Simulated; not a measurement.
# PtIn3Mn2, PBE: a self-consistent calculation at fixed positions

Program: an electronic-structure code (development build), plane waves with its own PAW datasets. The system is an isolated atom, molecule or cluster in a periodic box.

## Input

Lengths are in Å, energies in eV and positions fractional. Keys for the starting density, mixing and convergence are left out.

```yaml
crystal:
  lattice:
    - [13.131584, 0.0, 0.0]
    - [0.0, 13.131584, 0.0]
    - [0.0, 0.0, 13.131584]
  atoms:
    - { symbol: Pt, position: [0.5, 0.5, 0.5] }
    - { symbol: In, position: [0.386905894, 0.613094106, 0.613094106] }
    - { symbol: In, position: [0.386905894, 0.386905894, 0.386905894] }
    - { symbol: In, position: [0.613094106, 0.386905894, 0.613094106] }
    - { symbol: Mn, position: [0.386905894, 0.386905894, 0.613094106], spin: 4.5 }
    - { symbol: Mn, position: [0.613094106, 0.386905894, 0.386905894], spin: 4.5 }
kpoints:
  mp_grid: { grid: [1, 1, 1], shift: [0.0, 0.0, 0.0] }
magnetization:
  spin_polarized: true
scf:
  occupations: { method: fermi_dirac }
hamiltonian:
  pseudopotentials: { kind: paw }
  xc: pbe
total_charge: -1
basis:
  ecutwfc: 420
```

## Result

- Free energy: -37108.5758 eV per cell, -6184.7626 eV per atom (its zero depends on the PAW datasets)
- Energy extrapolated to zero smearing: -37108.4615 eV per cell
- Valence electrons: 88
- k-points at the start of the run: 1
- Spin: collinear
- Total spin moment of the cell: about 8.3 μB

Electrons near each atom are the smooth valence density's integral over a sphere (radii in Å: Pt 1.40, In 1.40, Mn 1.40). The spheres may overlap, only waves up to 11 Å⁻¹ are summed, and the values aren't ionic charges. The spin moments are the program's own, from other spheres that don't overlap.

| Atom | Electrons | Spin moment, μB |
|---|---|---|
| Pt 1 | 17.12 | 0.15 |
| In 2 | 11.41 | -0.04 |
| In 3 | 11.44 | -0.05 |
| In 4 | 11.44 | -0.05 |
| Mn 5 | 13.92 | 4.00 |
| Mn 6 | 13.88 | 4.07 |

Long-wave Fourier components of the smooth valence density, as its integral over the cell times exp(-iG·r), in electrons:

| h k l | d, Å | Re | Im |
|---|---|---|---|
| 0 0 1 | 13.132 | -68.7 | 8.27 |
| 0 1 0 | 13.132 | -68.7 | -27.5 |
| 1 0 0 | 13.132 | -68.7 | -8.27 |
| 0 1 1 | 9.285 | 49.3 | 14.1 |
| 0 1 -1 | 9.285 | 59.8 | 26.2 |
| 1 0 1 | 9.285 | 61.5 | 0.00 |
| 1 0 -1 | 9.285 | 47.6 | 12.0 |
| 1 1 0 | 9.285 | 59.8 | 26.2 |
| 1 -1 0 | 9.285 | 49.3 | -14.1 |
| 1 1 1 | 7.582 | -49.3 | -12.7 |
| 1 1 -1 | 7.582 | -46.6 | -25.8 |
| 1 -1 1 | 7.582 | -49.3 | 12.7 |
| 1 -1 -1 | 7.582 | -31.4 | 8.24 |
| 0 0 2 | 6.566 | 25.2 | -11.2 |

This state isn't known to be the ground state.
